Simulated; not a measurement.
# Cu2Sc2O4, ωPBEh: a self-consistent calculation at fixed positions

Program: an electronic-structure code (development build), plane waves with its own PAW datasets. The cell is a known structure type with other elements put in, then strained and with its atoms displaced. It was generated, and needn't be a real material.

## Input

Lengths are in Å, energies in eV and positions fractional. Keys for the starting density, mixing and convergence are left out.

```yaml
crystal:
  lattice:
    - [1.589372, 2.675235, 0.056907]
    - [-1.459116, 2.600032, -0.02235]
    - [0.30365, 0.076438, 11.367963]
  atoms:
    - { symbol: Cu, position: [0.318704, 0.365027, 0.250675] }
    - { symbol: Cu, position: [0.661385, 0.65515, 0.746479] }
    - { symbol: Sc, position: [0.94038, 0.014208, 0.005515] }
    - { symbol: Sc, position: [0.976857, 0.057842, 0.486437] }
    - { symbol: O, position: [0.290717, 0.369821, 0.087626] }
    - { symbol: O, position: [0.661987, 0.709778, 0.580335] }
    - { symbol: O, position: [0.356727, 0.329601, 0.422046] }
    - { symbol: O, position: [0.673459, 0.713303, 0.916229] }
kpoints:
  mp_grid: { grid: [4, 5, 1], shift: [0, 0, 0] }
magnetization:
  spin_polarized: false
scf:
  occupations: { method: fermi_dirac }
hamiltonian:
  pseudopotentials: { kind: paw }
  xc: wpbeh
basis:
  ecutwfc: 420
```

## Result

The hybrid ran on the mesh above. Its free energy and density were then corrected to a 7×7×2 mesh, by adding the change that a PBE run showed between the two meshes.

- Free energy: -19800.4541 eV per cell, -2475.0568 eV per atom (its zero depends on the PAW datasets)
- Valence electrons: 84
- k-points at the start of the run: 11
- Spin: not polarised

Electrons near each atom are the smooth valence density's integral over a sphere (radii in Å: Cu 1.40, Sc 1.40, O 0.95). The spheres may overlap, only waves up to 11 Å⁻¹ are summed, and the values aren't ionic charges.

| Atom | Electrons |
|---|---|
| Cu 1 | 18.79 |
| Cu 2 | 18.69 |
| Sc 3 | 10.87 |
| Sc 4 | 11.04 |
| O 5 | 5.90 |
| O 6 | 5.85 |
| O 7 | 5.96 |
| O 8 | 5.87 |

Long-wave Fourier components of the smooth valence density, as its integral over the cell times exp(-iG·r), in electrons:

| h k l | d, Å | Re | Im |
|---|---|---|---|
| 0 0 1 | 11.356 | -0.71 | -1.24 |
| 0 0 2 | 5.678 | -5.39 | 0.01 |
| 0 0 3 | 3.785 | 0.19 | -2.56 |
| 0 0 4 | 2.839 | 31.8 | 2.54 |
| 1 0 0 | 2.692 | -9.97 | 2.04 |
| 1 0 1 | 2.651 | -29.7 | -1.82 |
| 1 1 0 | 2.635 | -10.1 | 2.04 |
| 1 0 -1 | 2.590 | 32.3 | 2.95 |
| 0 1 0 | 2.581 | -12.6 | -0.05 |
| 1 1 1 | 2.573 | 30.4 | 1.14 |
| 1 1 -1 | 2.561 | -31.4 | 4.51 |
| 0 1 -1 | 2.538 | 28.3 | -0.29 |
| 0 1 1 | 2.496 | -28.0 | 3.90 |
| 1 0 2 | 2.483 | 18.4 | 3.39 |

This state isn't known to be the ground state.
